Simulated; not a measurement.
# Cs2O4H6, a composed functional: a self-consistent calculation at fixed positions

Program: an electronic-structure code (development build), plane waves with its own PAW datasets. The cell is strained, with displaced atoms. It was generated, and needn't be a real material.

## Input

Lengths are in Å, energies in eV and positions fractional. Keys for the starting density, mixing and convergence are left out.

```yaml
crystal:
  lattice:
    - [0.025943, 4.335127, 0.017238]
    - [4.255577, 0.025943, -0.048746]
    - [2.226801, 2.150108, -7.781123]
  atoms:
    - { symbol: Cs, position: [0.867646, 0.111838, 0.766093] }
    - { symbol: Cs, position: [0.131119, 0.884005, 0.248561] }
    - { symbol: O, position: [0.696096, 0.45412, 0.095569] }
    - { symbol: O, position: [0.446689, 0.705084, 0.582254] }
    - { symbol: O, position: [0.297039, 0.566735, 0.906115] }
    - { symbol: O, position: [0.576252, 0.281666, 0.412417] }
    - { symbol: H, position: [0.648608, 0.37951, 0.247247] }
    - { symbol: H, position: [0.371581, 0.636149, 0.753617] }
    - { symbol: H, position: [0.51233, 0.492907, 0.997089] }
    - { symbol: H, position: [0.486262, 0.014503, 0.498014] }
    - { symbol: H, position: [0.992244, 0.521653, 0.993615] }
    - { symbol: H, position: [0.504432, 0.549902, 0.493688] }
kpoints:
  mp_grid: { grid: [4, 5, 3], shift: [0.0, 0.0, 0.5] }
magnetization:
  spin_polarized: false
scf:
  occupations: { method: fermi_dirac }
  lower_state_search: "off"
hamiltonian:
  pseudopotentials: { kind: paw }
  xc:
    exchange: { pbe: { weight: 1.0, kappa: 0.614, mu: 0.1982 } }
    correlation: pbe
total_charge: 1
basis:
  ecutwfc: 420
```

## Result

- Free energy: -13652.3781 eV per cell, -1137.6982 eV per atom (its zero depends on the PAW datasets)
- Energy extrapolated to zero smearing: -13652.2671 eV per cell
- Valence electrons: 47
- k-points at the start of the run: 31
- Spin: not polarised

Electrons near each atom are the smooth valence density's integral over a sphere (radii in Å: Cs 1.40, O 0.95, H 0.66). The spheres may overlap, only waves up to 11 Å⁻¹ are summed, and the values aren't ionic charges.

| Atom | Electrons |
|---|---|
| Cs 1 | 6.66 |
| Cs 2 | 6.66 |
| O 3 | 5.71 |
| O 4 | 5.72 |
| O 5 | 5.69 |
| O 6 | 5.65 |
| H 7 | 0.77 |
| H 8 | 0.74 |
| H 9 | 0.66 |
| H 10 | 0.78 |
| H 11 | 0.62 |
| H 12 | 0.79 |

Long-wave Fourier components of the smooth valence density, as its integral over the cell times exp(-iG·r), in electrons:

| h k l | d, Å | Re | Im |
|---|---|---|---|
| 0 0 1 | 7.764 | 0.47 | -0.26 |
| 1 0 0 | 4.184 | -8.33 | 0.74 |
| 1 0 1 | 4.166 | 8.66 | -0.15 |
| 0 1 1 | 4.127 | -8.59 | 0.25 |
| 0 1 0 | 4.080 | -7.08 | 0.87 |
| 0 0 2 | 3.882 | 1.08 | 1.08 |
| 1 0 -1 | 3.337 | 3.84 | -0.32 |
| 0 1 2 | 3.324 | -4.57 | 1.47 |
| 1 0 2 | 3.310 | -5.87 | 0.81 |
| 0 1 -1 | 3.251 | -3.44 | 0.17 |
| 1 1 1 | 3.055 | -0.73 | 0.17 |
| 1 -1 0 | 3.018 | -1.77 | 0.06 |
| 1 1 2 | 2.853 | -14.1 | 0.58 |
| 1 -1 -1 | 2.834 | 16.3 | -0.30 |

This state isn't known to be the ground state.
